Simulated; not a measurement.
# B2GdRh3, PBE: a self-consistent calculation at fixed positions

Program: an electronic-structure code (development build), plane waves with its own PAW datasets. The cell matches entry 1510706 of the Crystallography Open Database, at 0.982 times its volume per atom.

## Input

Lengths are in Å, energies in eV and positions fractional. Keys for the starting density, mixing and convergence are left out.

```yaml
crystal:
  lattice:
    - [5.370112, 0.0, 0.0]
    - [-2.685056, 4.650659, 0.0]
    - [0.0, 0.0, 3.093058]
  atoms:
    - { symbol: B, position: [0.3333, 0.6667, 0.0] }
    - { symbol: B, position: [0.6666, 0.3333, 0.0] }
    - { symbol: Gd, position: [0.0, 0.0, 0.0] }
    - { symbol: Rh, position: [0.5, 0.0, 0.5] }
    - { symbol: Rh, position: [0.5, 0.5, 0.5] }
    - { symbol: Rh, position: [0.0, 0.5, 0.5] }
kpoints:
  mp_grid: { grid: [4, 4, 6], shift: [0.0, 0.0, 0.0] }
magnetization:
  spin_polarized: false
scf:
  occupations: { method: fermi_dirac }
  lower_state_search: "off"
hamiltonian:
  pseudopotentials: { kind: paw }
  xc: pbe
basis:
  ecutwfc: 420
```

## Result

- Free energy: -28849.7653 eV per cell, -4808.2942 eV per atom (its zero depends on the PAW datasets)
- Energy extrapolated to zero smearing: -28849.3386 eV per cell
- Valence electrons: 75
- k-points at the start of the run: 28
- Spin: not polarised

Electrons near each atom are the smooth valence density's integral over a sphere (radii in Å: B 1.15, Gd 1.40, Rh 1.40). The spheres may overlap, only waves up to 11 Å⁻¹ are summed, and the values aren't ionic charges.

| Atom | Electrons |
|---|---|
| B 1 | 3.07 |
| B 2 | 3.07 |
| Gd 3 | 15.96 |
| Rh 4 | 16.71 |
| Rh 5 | 16.71 |
| Rh 6 | 16.71 |

Long-wave Fourier components of the smooth valence density, as its integral over the cell times exp(-iG·r), in electrons:

| h k l | d, Å | Re | Im |
|---|---|---|---|
| 0 1 0 | 4.651 | -2.05 | 0.00 |
| 1 0 0 | 4.651 | -2.05 | 0.00 |
| 1 -1 0 | 4.651 | -2.05 | 0.00 |
| 0 0 1 | 3.093 | -19.2 | 0.00 |
| 1 1 0 | 2.685 | 1.87 | 0.00 |
| 1 -2 0 | 2.685 | 1.87 | 0.00 |
| 2 -1 0 | 2.685 | 1.87 | 0.00 |
| 0 1 1 | 2.575 | 17.3 | 0.00 |
| 0 1 -1 | 2.575 | 17.3 | 0.00 |
| 1 0 1 | 2.575 | 17.3 | 0.00 |
| 1 0 -1 | 2.575 | 17.3 | 0.00 |
| 1 -1 1 | 2.575 | 17.3 | 0.00 |
| 1 -1 -1 | 2.575 | 17.3 | 0.00 |
| 0 2 0 | 2.325 | 31.9 | 0.00 |

This state isn't known to be the ground state.
